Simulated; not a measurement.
# Bi2Cd2Ag2S4, PBE: a self-consistent calculation at fixed positions

Program: an electronic-structure code (development build), plane waves with its own PAW datasets. The cell is a known structure type with other elements put in, then strained and with its atoms displaced. It was generated, and needn't be a real material.

## Input

Lengths are in Å, energies in eV and positions fractional. Keys for the starting density, mixing and convergence are left out.

```yaml
crystal:
  lattice:
    - [-0.012035, 3.811016, -0.001527]
    - [6.401826, -1.925115, -0.005395]
    - [0.155799, 0.003263, -9.415132]
  atoms:
    - { symbol: Bi, position: [0.289688, 0.549256, 0.292061] }
    - { symbol: Bi, position: [0.736394, 0.418427, 0.658132] }
    - { symbol: Cd, position: [0.980896, 0.982169, 0.478875] }
    - { symbol: Cd, position: [0.03767, 0.002644, 0.022871] }
    - { symbol: Ag, position: [0.354524, 0.721661, 0.9372] }
    - { symbol: Ag, position: [0.618498, 0.31387, 0.065275] }
    - { symbol: S, position: [0.900141, 0.811069, 0.267674] }
    - { symbol: S, position: [0.998395, 0.14626, 0.721142] }
    - { symbol: S, position: [0.390336, 0.703115, 0.563353] }
    - { symbol: S, position: [0.637285, 0.294959, 0.445686] }
kpoints:
  mp_grid: { grid: [5, 3, 2], shift: [0.0, 0.0, 0.5] }
magnetization:
  spin_polarized: false
scf:
  occupations: { method: fermi_dirac }
  lower_state_search: "off"
hamiltonian:
  pseudopotentials: { kind: paw }
  xc: pbe
basis:
  ecutwfc: 420
```

## Result

- Free energy: -60089.3000 eV per cell, -6008.9300 eV per atom (its zero depends on the PAW datasets)
- Energy extrapolated to zero smearing: -60089.2639 eV per cell
- Valence electrons: 132
- k-points at the start of the run: 15
- Spin: not polarised

Electrons near each atom are the smooth valence density's integral over a sphere (radii in Å: Bi 1.40, Cd 1.40, Ag 1.40, S 1.32). The spheres may overlap, only waves up to 11 Å⁻¹ are summed, and the values aren't ionic charges.

| Atom | Electrons |
|---|---|
| Bi 1 | 12.80 |
| Bi 2 | 13.13 |
| Cd 3 | 18.88 |
| Cd 4 | 18.76 |
| Ag 5 | 17.93 |
| Ag 6 | 17.96 |
| S 7 | 5.57 |
| S 8 | 5.41 |
| S 9 | 5.37 |
| S 10 | 5.66 |

Long-wave Fourier components of the smooth valence density, as its integral over the cell times exp(-iG·r), in electrons:

| h k l | d, Å | Re | Im |
|---|---|---|---|
| 0 0 1 | 9.415 | 10.3 | -6.94 |
| 0 1 0 | 6.395 | 5.29 | 1.11 |
| 0 1 1 | 5.333 | 2.78 | 1.24 |
| 0 1 -1 | 5.247 | 0.93 | 1.41 |
| 0 0 2 | 4.707 | 38.2 | -6.31 |
| 0 1 2 | 3.823 | 6.82 | 5.68 |
| 0 1 -2 | 3.760 | 53.3 | -3.67 |
| 1 -1 0 | 3.659 | 12.7 | -3.98 |
| 1 0 0 | 3.646 | 8.55 | -0.63 |
| 1 -1 -1 | 3.415 | -8.44 | 4.78 |
| 1 0 1 | 3.407 | -17.7 | -11.2 |
| 1 -1 1 | 3.405 | -9.23 | -13.0 |
| 1 0 -1 | 3.393 | -8.30 | -8.49 |
| 0 2 0 | 3.197 | 9.42 | 8.98 |

This state isn't known to be the ground state.
